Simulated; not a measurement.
# Pb2PdPt3O8, a composed functional: a self-consistent calculation at fixed positions

Program: an electronic-structure code (development build), plane waves with its own PAW datasets. The cell is a crystal's, with a point defect. It was generated, and needn't be a real material.

## Input

Lengths are in Å, energies in eV and positions fractional. Keys for the starting density, mixing and convergence are left out.

```yaml
crystal:
  lattice:
    - [6.056637, 0.029843, 0.017531]
    - [-2.778986, 6.001234, -0.060442]
    - [-1.765038, -1.662206, 5.015248]
  atoms:
    - { symbol: Pb, position: [0.721765, 0.85848, 0.140294] }
    - { symbol: Pb, position: [0.203969, 0.159373, 0.866928] }
    - { symbol: Pd, position: [0.938294, 0.505403, 0.442919] }
    - { symbol: Pt, position: [0.479484, 0.026985, 0.467607] }
    - { symbol: Pt, position: [0.986086, 0.508069, 0.982164] }
    - { symbol: Pt, position: [0.455237, 0.527112, 0.475466] }
    - { symbol: O, position: [0.577814, 0.285827, 0.301262] }
    - { symbol: O, position: [0.375119, 0.702215, 0.656506] }
    - { symbol: O, position: [0.320254, 0.452853, 0.088697] }
    - { symbol: O, position: [0.704375, 0.547327, 0.918853] }
    - { symbol: O, position: [0.141851, 0.817789, 0.147269] }
    - { symbol: O, position: [0.78293, 0.107537, 0.763824] }
    - { symbol: O, position: [0.127819, 0.266189, 0.454526] }
    - { symbol: O, position: [0.887342, 0.768921, 0.52255] }
kpoints:
  mp_grid: { grid: [4, 3, 4], shift: [0.0, 0.5, 0.0] }
magnetization:
  spin_polarized: false
scf:
  occupations: { method: gaussian, width: 0.0122 }
  lower_state_search: "off"
hamiltonian:
  pseudopotentials: { kind: paw }
  xc: { exchange: r2scan, correlation: pbe }
basis:
  ecutwfc: 500
```

## Result

- Free energy: -72960.0524 eV per cell, -5211.4323 eV per atom (its zero depends on the PAW datasets)
- Energy extrapolated to zero smearing: -72960.0519 eV per cell
- Valence electrons: 148
- k-points at the start of the run: 26
- Spin: not polarised

Electrons near each atom are the smooth valence density's integral over a sphere (radii in Å: Pb 1.40, Pd 1.40, Pt 1.40, O 0.95). The spheres may overlap, only waves up to 11 Å⁻¹ are summed, and the values aren't ionic charges.

| Atom | Electrons |
|---|---|
| Pb 1 | 11.91 |
| Pb 2 | 12.27 |
| Pd 3 | 17.72 |
| Pt 4 | 17.32 |
| Pt 5 | 17.80 |
| Pt 6 | 17.64 |
| O 7 | 5.75 |
| O 8 | 5.81 |
| O 9 | 5.92 |
| O 10 | 5.84 |
| O 11 | 5.84 |
| O 12 | 5.74 |
| O 13 | 5.63 |
| O 14 | 5.66 |

Long-wave Fourier components of the smooth valence density, as its integral over the cell times exp(-iG·r), in electrons:

| h k l | d, Å | Re | Im |
|---|---|---|---|
| 0 1 0 | 5.697 | -24.3 | 2.05 |
| 1 -1 0 | 5.253 | -6.68 | -1.49 |
| 0 0 1 | 5.006 | -16.6 | -9.65 |
| 1 0 0 | 5.003 | 1.17 | 1.12 |
| 1 0 -1 | 4.640 | 17.8 | -3.60 |
| 0 1 -1 | 4.555 | -5.23 | -3.69 |
| 1 -1 -1 | 3.914 | 12.9 | -3.38 |
| 1 -1 1 | 3.390 | 2.21 | 3.45 |
| 1 1 -1 | 3.347 | -15.3 | -5.79 |
| 0 1 1 | 3.275 | 5.76 | 4.90 |
| 1 -2 0 | 3.259 | 3.03 | 2.99 |
| 1 1 0 | 3.082 | -24.7 | 1.32 |
| 1 0 1 | 2.971 | 20.9 | 4.51 |
| 2 -1 -1 | 2.921 | -25.4 | -1.48 |

This state isn't known to be the ground state.
